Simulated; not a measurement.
# Cu4Se8Fe4, PBE: a self-consistent calculation at fixed positions

Program: an electronic-structure code (development build), plane waves with its own PAW datasets. The cell is a crystal's, with a point defect. It was generated, and needn't be a real material.

## Input

Lengths are in Å, energies in eV and positions fractional. Keys for the starting density, mixing and convergence are left out.

```yaml
crystal:
  lattice:
    - [5.577734, 0.027894, 0.025568]
    - [0.027894, 5.598781, -0.005433]
    - [0.051084, -0.010855, 11.18545]
  atoms:
    - { symbol: Cu, position: [0.009732, 0.003753, 0.003218], spin: 1.0 }
    - { symbol: Cu, position: [0.001132, 0.984281, 0.503121], spin: 1.0 }
    - { symbol: Cu, position: [0.010295, 0.000766, 0.241982], spin: 1.0 }
    - { symbol: Cu, position: [0.005239, 0.99749, 0.750833], spin: 1.0 }
    - { symbol: Se, position: [0.995987, 0.508018, 0.00271] }
    - { symbol: Fe, position: [0.499599, 0.003849, 0.001675], spin: -4.0 }
    - { symbol: Fe, position: [0.999694, 0.507986, 0.499063], spin: -4.0 }
    - { symbol: Fe, position: [0.480124, 0.996834, 0.506702], spin: -4.0 }
    - { symbol: Se, position: [0.25478, 0.248422, 0.127152] }
    - { symbol: Se, position: [0.265199, 0.742435, 0.872377] }
    - { symbol: Fe, position: [0.753219, 0.741041, 0.121656], spin: -4.0 }
    - { symbol: Se, position: [0.737484, 0.252442, 0.882452] }
    - { symbol: Se, position: [0.260441, 0.732015, 0.376726] }
    - { symbol: Se, position: [0.261272, 0.256475, 0.636661] }
    - { symbol: Se, position: [0.73286, 0.274664, 0.369321] }
    - { symbol: Se, position: [0.747708, 0.752535, 0.621543] }
kpoints:
  mp_grid: { grid: [3, 3, 2], shift: [0.5, 0.0, 0.0] }
magnetization:
  spin_polarized: true
scf:
  occupations: { method: fermi_dirac }
hamiltonian:
  pseudopotentials: { kind: paw }
  xc: pbe
total_charge: 2
basis:
  ecutwfc: 420
```

## Result

- Free energy: -88191.0772 eV per cell, -5511.9423 eV per atom (its zero depends on the PAW datasets)
- Energy extrapolated to zero smearing: -88190.9178 eV per cell
- Valence electrons: 266
- k-points at the start of the run: 10
- Spin: collinear

Electrons near each atom are the smooth valence density's integral over a sphere (radii in Å: Cu 1.40, Se 1.40, Fe 1.40). The spheres may overlap, only waves up to 11 Å⁻¹ are summed, and the values aren't ionic charges. The spin moments are the program's own, from other spheres that don't overlap.

| Atom | Electrons | Spin moment, μB |
|---|---|---|
| Cu 1 | 18.67 | -0.10 |
| Cu 2 | 18.59 | 0.00 |
| Cu 3 | 18.42 | -0.10 |
| Cu 4 | 18.45 | -0.02 |
| Se 5 | 15.06 | 0.05 |
| Fe 6 | 15.47 | -2.75 |
| Fe 7 | 15.34 | -3.10 |
| Fe 8 | 15.33 | 3.12 |
| Se 9 | 15.04 | -0.03 |
| Se 10 | 14.95 | -0.01 |
| Fe 11 | 15.26 | -2.87 |
| Se 12 | 15.01 | -0.01 |
| Se 13 | 15.02 | -0.01 |
| Se 14 | 14.97 | 0.01 |
| Se 15 | 14.88 | -0.01 |
| Se 16 | 15.06 | 0.00 |

Long-wave Fourier components of the smooth valence density, as its integral over the cell times exp(-iG·r), in electrons:

| h k l | d, Å | Re | Im |
|---|---|---|---|
| 0 0 1 | 11.185 | 2.21 | 0.15 |
| 0 1 0 | 5.599 | 64.1 | 3.03 |
| 0 0 2 | 5.593 | 55.6 | -4.85 |
| 1 0 0 | 5.577 | 63.0 | -4.10 |
| 0 1 -1 | 5.011 | 3.90 | -7.15 |
| 1 0 1 | 5.010 | 2.30 | 0.21 |
| 0 1 1 | 5.002 | 2.42 | -1.39 |
| 1 0 -1 | 4.973 | -0.11 | 3.18 |
| 1 1 0 | 3.971 | 12.9 | -0.35 |
| 1 0 2 | 3.967 | 0.14 | -1.96 |
| 0 1 -2 | 3.961 | 0.26 | 12.4 |
| 0 1 2 | 3.953 | 1.01 | -1.94 |
| 1 -1 0 | 3.932 | 14.4 | -9.28 |
| 1 0 -2 | 3.931 | -0.51 | 7.88 |

This state isn't known to be the ground state.
